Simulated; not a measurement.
# OC2H4, PBE: a self-consistent calculation at fixed positions

Program: an electronic-structure code (development build), plane waves with its own PAW datasets. The system is an isolated atom, molecule or cluster in a periodic box.

## Input

Lengths are in Å, energies in eV and positions fractional. Keys for the starting density, mixing and convergence are left out.

```yaml
crystal:
  lattice:
    - [13.624401, 0.0, 0.0]
    - [0.0, 12.491919, 0.0]
    - [0.0, 0.0, 13.334086]
  atoms:
    - { symbol: O, position: [0.383372218, 0.548969594, 0.502751775] }
    - { symbol: C, position: [0.464962628, 0.545172712, 0.470907853] }
    - { symbol: C, position: [0.553677385, 0.493364198, 0.518542496] }
    - { symbol: H, position: [0.480158813, 0.581872352, 0.391719156] }
    - { symbol: H, position: [0.559031323, 0.418127648, 0.506248629] }
    - { symbol: H, position: [0.616627782, 0.537010528, 0.495976922] }
    - { symbol: H, position: [0.54491389, 0.514793228, 0.608280844] }
kpoints:
  mp_grid: { grid: [1, 1, 1], shift: [0.0, 0.0, 0.0] }
magnetization:
  spin_polarized: false
scf:
  occupations: { method: fermi_dirac }
  lower_state_search: "off"
hamiltonian:
  pseudopotentials: { kind: paw }
  xc: pbe
basis:
  ecutwfc: 420
```

## Result

- Free energy: -1131.7394 eV per cell, -161.6771 eV per atom (its zero depends on the PAW datasets)
- Energy extrapolated to zero smearing: -1131.7394 eV per cell
- Valence electrons: 18
- k-points at the start of the run: 1
- Spin: not polarised

Electrons near each atom are the smooth valence density's integral over a sphere (radii in Å: O 0.95, C 1.06, H 0.66). The spheres may overlap, only waves up to 11 Å⁻¹ are summed, and the values aren't ionic charges.

| Atom | Electrons |
|---|---|
| O 1 | 5.96 |
| C 2 | 5.13 |
| C 3 | 4.71 |
| H 4 | 0.80 |
| H 5 | 1.05 |
| H 6 | 0.91 |
| H 7 | 0.72 |

Long-wave Fourier components of the smooth valence density, as its integral over the cell times exp(-iG·r), in electrons:

| h k l | d, Å | Re | Im |
|---|---|---|---|
| 1 0 0 | 13.624 | -15.3 | -2.54 |
| 0 0 1 | 13.334 | -17.1 | -0.09 |
| 0 1 0 | 12.492 | -16.8 | 3.05 |
| 1 0 1 | 9.530 | 14.0 | 2.67 |
| 1 0 -1 | 9.530 | 14.9 | 2.38 |
| 1 1 0 | 9.207 | 15.9 | -0.15 |
| 1 -1 0 | 9.207 | 12.7 | 4.78 |
| 0 1 1 | 9.116 | 16.4 | -2.85 |
| 0 1 -1 | 9.116 | 15.5 | -2.85 |
| 1 1 1 | 7.577 | -15.1 | -0.13 |
| 1 1 -1 | 7.577 | -15.0 | 0.08 |
| 1 -1 1 | 7.577 | -11.2 | -4.58 |
| 1 -1 -1 | 7.577 | -12.9 | -4.58 |
| 2 0 0 | 6.812 | 8.83 | 3.25 |

This state isn't known to be the ground state.
